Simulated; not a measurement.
# SnCoS4Na2, PBEsol +U with spin-orbit coupling: a self-consistent calculation at fixed positions

Program: an electronic-structure code (development build), plane waves with its own PAW datasets. The cell is a known structure type with other elements put in, then strained and with its atoms displaced. It was generated, and needn't be a real material.

## Input

Lengths are in Å, energies in eV and positions fractional. Keys for the starting density, mixing and convergence are left out.

```yaml
crystal:
  lattice:
    - [-0.123248, 5.802188, 0.031332]
    - [5.513009, -0.123248, -0.097878]
    - [2.792739, 2.808144, -5.767998]
  atoms:
    - { symbol: Sn, position: [0.501171, 0.501464, 0.003994] }
    - { symbol: Co, position: [0.973436, 0.020571, 0.991554], spin: 3, spin_axis: [0.39915, 0.40135, -0.82438] }
    - { symbol: S, position: [0.357596, 0.387867, 0.748619] }
    - { symbol: S, position: [0.619594, 0.101847, 0.292741] }
    - { symbol: S, position: [0.90726, 0.864663, 0.750783] }
    - { symbol: S, position: [0.128844, 0.639757, 0.243194] }
    - { symbol: Na, position: [0.75171, 0.245891, 0.523055] }
    - { symbol: Na, position: [0.269063, 0.775955, 0.457449] }
kpoints:
  mp_grid: { grid: [4, 4, 3], shift: [0.5, 0.0, 0.0] }
magnetization:
  noncollinear: true
  spin_orbit: true
scf:
  occupations: { method: fermi_dirac, width: 0.1482 }
hamiltonian:
  pseudopotentials: { kind: paw_fr }
  xc: pbesol
  hubbard:
    projectors: all-electron-ortho-atomic
    sites: [{ species: Co, l: d, u_eff: 5.57 }]
basis:
  ecutwfc: 420
```

## Result

- Free energy: -17537.4042 eV per cell, -2192.1755 eV per atom (its zero depends on the PAW datasets)
- Energy extrapolated to zero smearing: -17537.3994 eV per cell
- Valence electrons: 73
- k-points at the start of the run: 48
- Spin: spinor wavefunctions
- Total spin moment of the cell: about (1.5, -0.1, -2.6) μB

Electrons near each atom are the smooth valence density's integral over a sphere (radii in Å: Sn 1.40, Co 1.39, S 1.32, Na 1.40). The spheres may overlap, only waves up to 11 Å⁻¹ are summed, and the values aren't ionic charges. The spin moments are the program's own, under a smooth weight round each atom that overlaps its neighbours', so an atom can show some of a neighbour's spin and they needn't add up to the total.

| Atom | Electrons | Spin moment (x, y, z), μB |
|---|---|---|
| Sn 1 | 12.15 | 0.01, 0.00, -0.01 |
| Co 2 | 16.03 | 1.24, -0.10, -2.22 |
| S 3 | 5.31 | 0.02, 0.00, -0.04 |
| S 4 | 5.32 | 0.02, 0.00, -0.03 |
| S 5 | 5.36 | 0.02, 0.00, -0.04 |
| S 6 | 5.32 | 0.02, 0.00, -0.03 |
| Na 7 | 8.63 | 0.00, 0.00, -0.01 |
| Na 8 | 8.90 | 0.00, 0.00, -0.01 |

Eigenvalues of the Hubbard occupation matrices (spin and orbital together):

- Co 2 3d: 0.09 0.10 0.12 0.99 0.99 0.99 0.99 1.00 1.00 1.00

Long-wave Fourier components of the smooth valence density, as its integral over the cell times exp(-iG·r), in electrons:

| h k l | d, Å | Re | Im |
|---|---|---|---|
| 0 0 1 | 5.732 | 10.1 | -0.32 |
| 1 0 0 | 5.194 | 3.53 | 1.33 |
| 1 0 1 | 5.154 | 2.97 | 3.71 |
| 0 1 1 | 5.032 | 4.88 | -0.91 |
| 0 1 0 | 4.898 | 5.47 | -0.65 |
| 1 -1 0 | 4.082 | 8.12 | 3.95 |
| 1 1 1 | 3.909 | 8.70 | 1.70 |
| 1 -1 -1 | 3.377 | 35.6 | -10.1 |
| 1 -1 1 | 3.275 | 35.1 | 17.0 |
| 1 1 2 | 3.257 | 33.1 | -10.9 |
| 1 0 -1 | 3.205 | 7.99 | -0.42 |
| 1 1 0 | 3.203 | 34.8 | 10.3 |
| 0 1 2 | 3.191 | 1.23 | 0.34 |
| 1 0 2 | 3.176 | 6.69 | 4.07 |

This state isn't known to be the ground state.
